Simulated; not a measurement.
# PtK2Br6, a composed functional: a self-consistent calculation at fixed positions

Program: an electronic-structure code (development build), plane waves with its own PAW datasets. The cell matches entry 5910135 of the Crystallography Open Database, at 0.995 times its volume per atom.

## Input

Lengths are in Å, energies in eV and positions fractional. Keys for the starting density, mixing and convergence are left out.

```yaml
crystal:
  lattice:
    - [0.0, 5.166663, 5.166663]
    - [5.166663, 0.0, 5.166663]
    - [5.166663, 5.166663, 0.0]
  atoms:
    - { symbol: Pt, position: [0.0, 0.0, 0.0] }
    - { symbol: K, position: [0.25, 0.25, 0.25] }
    - { symbol: K, position: [0.75, 0.75, 0.75] }
    - { symbol: Br, position: [0.76, 0.24, 0.24] }
    - { symbol: Br, position: [0.24, 0.76, 0.24] }
    - { symbol: Br, position: [0.24, 0.76, 0.76] }
    - { symbol: Br, position: [0.76, 0.24, 0.76] }
    - { symbol: Br, position: [0.24, 0.24, 0.76] }
    - { symbol: Br, position: [0.76, 0.76, 0.24] }
kpoints:
  mp_grid: { grid: [3, 3, 3], shift: [0.0, 0.0, 0.0] }
magnetization:
  spin_polarized: false
scf:
  occupations: { method: fermi_dirac }
  lower_state_search: "off"
hamiltonian:
  pseudopotentials: { kind: paw }
  xc: { exchange: r2scan, correlation: pbe }
basis:
  ecutwfc: 500
```

## Result

- Free energy: -32385.3661 eV per cell, -3598.3740 eV per atom (its zero depends on the PAW datasets)
- Energy extrapolated to zero smearing: -32385.3660 eV per cell
- Valence electrons: 78
- k-points at the start of the run: 4
- Spin: not polarised

Electrons near each atom are the smooth valence density's integral over a sphere (radii in Å: Pt 1.40, K 1.40, Br 1.40). The spheres may overlap, only waves up to 11 Å⁻¹ are summed, and the values aren't ionic charges.

| Atom | Electrons |
|---|---|
| Pt 1 | 17.00 |
| K 2 | 7.79 |
| K 3 | 7.79 |
| Br 4 | 6.13 |
| Br 5 | 6.13 |
| Br 6 | 6.13 |
| Br 7 | 6.13 |
| Br 8 | 6.13 |
| Br 9 | 6.13 |

Long-wave Fourier components of the smooth valence density, as its integral over the cell times exp(-iG·r), in electrons:

| h k l | d, Å | Re | Im |
|---|---|---|---|
| 0 0 1 | 5.966 | 17.7 | 0.00 |
| 0 1 0 | 5.966 | 17.7 | 0.00 |
| 1 0 0 | 5.966 | 17.7 | 0.00 |
| 1 1 1 | 5.966 | 17.7 | 0.00 |
| 0 1 1 | 5.167 | 11.2 | 0.00 |
| 1 0 1 | 5.167 | 11.2 | 0.00 |
| 1 1 0 | 5.167 | 11.2 | 0.00 |
| 0 1 -1 | 3.653 | 16.3 | 0.00 |
| 1 0 -1 | 3.653 | 16.3 | 0.00 |
| 1 1 2 | 3.653 | 16.3 | 0.00 |
| 1 2 1 | 3.653 | 16.3 | 0.00 |
| 1 -1 0 | 3.653 | 16.3 | 0.00 |
| 2 1 1 | 3.653 | 16.3 | 0.00 |
| 0 1 2 | 3.116 | 10.7 | 0.00 |

This state isn't known to be the ground state.
